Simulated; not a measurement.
# Mg4Pd3Eu4, r2SCAN: a self-consistent calculation at fixed positions

Program: an electronic-structure code (development build), plane waves with its own PAW datasets. The cell is a crystal's, with a point defect. It was generated, and needn't be a real material.

## Input

Lengths are in Å, energies in eV and positions fractional. Keys for the starting density, mixing and convergence are left out.

```yaml
crystal:
  lattice:
    - [7.66396, 0.189942, 0.068943]
    - [0.110932, 4.501708, -0.036467]
    - [0.079224, -0.071752, 8.741986]
  atoms:
    - { symbol: Mg, position: [0.100656, 0.229431, 0.023126] }
    - { symbol: Mg, position: [0.381085, 0.728426, 0.571469] }
    - { symbol: Mg, position: [0.626995, 0.34612, 0.426704] }
    - { symbol: Mg, position: [0.868724, 0.77007, 0.937242] }
    - { symbol: Pd, position: [0.285381, 0.243428, 0.402566] }
    - { symbol: Pd, position: [0.783902, 0.24943, 0.126839] }
    - { symbol: Pd, position: [0.704671, 0.668508, 0.607503] }
    - { symbol: Eu, position: [0.032529, 0.248471, 0.67441] }
    - { symbol: Eu, position: [0.486355, 0.753933, 0.163142] }
    - { symbol: Eu, position: [0.54778, 0.262097, 0.837037] }
    - { symbol: Eu, position: [0.971951, 0.729595, 0.299712] }
kpoints:
  mp_grid: { grid: [3, 4, 2], shift: [0.5, 0.0, 0.0] }
magnetization:
  spin_polarized: false
scf:
  occupations: { method: fermi_dirac }
  lower_state_search: standard
hamiltonian:
  pseudopotentials: { kind: paw }
  xc: r2scan
basis:
  ecutwfc: 500
```

## Result

- Free energy: -63756.9157 eV per cell, -5796.0832 eV per atom (its zero depends on the PAW datasets)
- Energy extrapolated to zero smearing: -63756.5853 eV per cell
- Valence electrons: 162
- k-points at the start of the run: 14
- Spin: not polarised

Electrons near each atom are the smooth valence density's integral over a sphere (radii in Å: Mg 1.40, Pd 1.40, Eu 1.40). The spheres may overlap, only waves up to 11 Å⁻¹ are summed, and the values aren't ionic charges.

| Atom | Electrons |
|---|---|
| Mg 1 | 8.95 |
| Mg 2 | 9.02 |
| Mg 3 | 9.27 |
| Mg 4 | 8.96 |
| Pd 5 | 17.23 |
| Pd 6 | 17.34 |
| Pd 7 | 17.38 |
| Eu 8 | 14.67 |
| Eu 9 | 14.66 |
| Eu 10 | 14.67 |
| Eu 11 | 14.64 |

Long-wave Fourier components of the smooth valence density, as its integral over the cell times exp(-iG·r), in electrons:

| h k l | d, Å | Re | Im |
|---|---|---|---|
| 0 0 1 | 8.740 | -10.0 | -10.2 |
| 1 0 0 | 7.656 | -4.21 | 20.6 |
| 1 0 1 | 5.813 | 3.10 | 12.0 |
| 1 0 -1 | 5.706 | 12.9 | 16.7 |
| 0 1 0 | 4.497 | -12.5 | -15.4 |
| 0 0 2 | 4.370 | 2.75 | -14.3 |
| 0 1 -1 | 4.027 | 6.52 | -5.43 |
| 0 1 1 | 3.971 | 17.5 | -10.1 |
| 1 1 0 | 3.965 | -5.58 | -16.2 |
| 2 0 0 | 3.828 | 7.81 | -0.73 |
| 1 0 2 | 3.826 | 13.5 | -5.69 |
| 1 -1 0 | 3.796 | 18.1 | -3.99 |
| 1 0 -2 | 3.765 | -22.1 | -1.73 |
| 1 1 -1 | 3.618 | 4.87 | 12.5 |

This state isn't known to be the ground state.
